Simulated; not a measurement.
# Al2HgSe3, PBE: a self-consistent calculation at fixed positions

Program: an electronic-structure code (development build), plane waves with its own PAW datasets. The cell is a crystal's, with a point defect. It was generated, and needn't be a real material.

## Input

Lengths are in Å, energies in eV and positions fractional. Keys for the starting density, mixing and convergence are left out.

```yaml
crystal:
  lattice:
    - [-0.03881, 5.927182, -0.025706]
    - [5.818972, -0.03881, -0.04901]
    - [2.936189, 2.96837, -5.541625]
  atoms:
    - { symbol: Al, position: [0.747203, 0.254699, 0.505744] }
    - { symbol: Hg, position: [0.001159, 0.999172, 0.007057] }
    - { symbol: Se, position: [0.580727, 0.132203, 0.281541] }
    - { symbol: Se, position: [0.878105, 0.87119, 0.717146] }
    - { symbol: Se, position: [0.14275, 0.590908, 0.280954] }
    - { symbol: Al, position: [0.509257, 0.507292, 0.991083] }
kpoints:
  mp_grid: { grid: [4, 4, 3], shift: [0.5, 0.0, 0.5] }
magnetization:
  spin_polarized: false
scf:
  occupations: { method: methfessel_paxton, width: 0.0148 }
  lower_state_search: "off"
hamiltonian:
  pseudopotentials: { kind: paw }
  xc: pbe
basis:
  ecutwfc: 420
```

## Result

- Free energy: -31297.1567 eV per cell, -5216.1928 eV per atom (its zero depends on the PAW datasets)
- Energy extrapolated to zero smearing: -31297.1567 eV per cell
- Valence electrons: 74
- k-points at the start of the run: 24
- Spin: not polarised

Electrons near each atom are the smooth valence density's integral over a sphere (radii in Å: Al 1.40, Hg 1.40, Se 1.40). The spheres may overlap, only waves up to 11 Å⁻¹ are summed, and the values aren't ionic charges.

| Atom | Electrons |
|---|---|
| Al 1 | 1.96 |
| Hg 2 | 18.47 |
| Se 3 | 15.00 |
| Se 4 | 15.03 |
| Se 5 | 15.02 |
| Al 6 | 1.98 |

Long-wave Fourier components of the smooth valence density, as its integral over the cell times exp(-iG·r), in electrons:

| h k l | d, Å | Re | Im |
|---|---|---|---|
| 0 0 1 | 5.503 | 8.70 | -14.4 |
| 1 0 1 | 5.238 | 0.36 | 9.51 |
| 1 0 0 | 5.199 | 21.7 | 7.04 |
| 0 1 1 | 5.180 | 1.25 | 11.0 |
| 0 1 0 | 5.108 | 22.3 | 5.81 |
| 1 -1 0 | 4.180 | 3.80 | -0.79 |
| 1 1 1 | 4.124 | 28.3 | -4.19 |
| 1 -1 -1 | 3.338 | 16.2 | -32.5 |
| 1 1 2 | 3.330 | 14.3 | -34.6 |
| 1 -1 1 | 3.319 | 17.2 | 32.3 |
| 1 1 0 | 3.272 | 10.7 | 34.0 |
| 1 0 2 | 3.132 | 11.9 | -9.19 |
| 0 1 2 | 3.127 | 11.2 | -10.6 |
| 1 0 -1 | 3.107 | 22.1 | -11.3 |

This state isn't known to be the ground state.
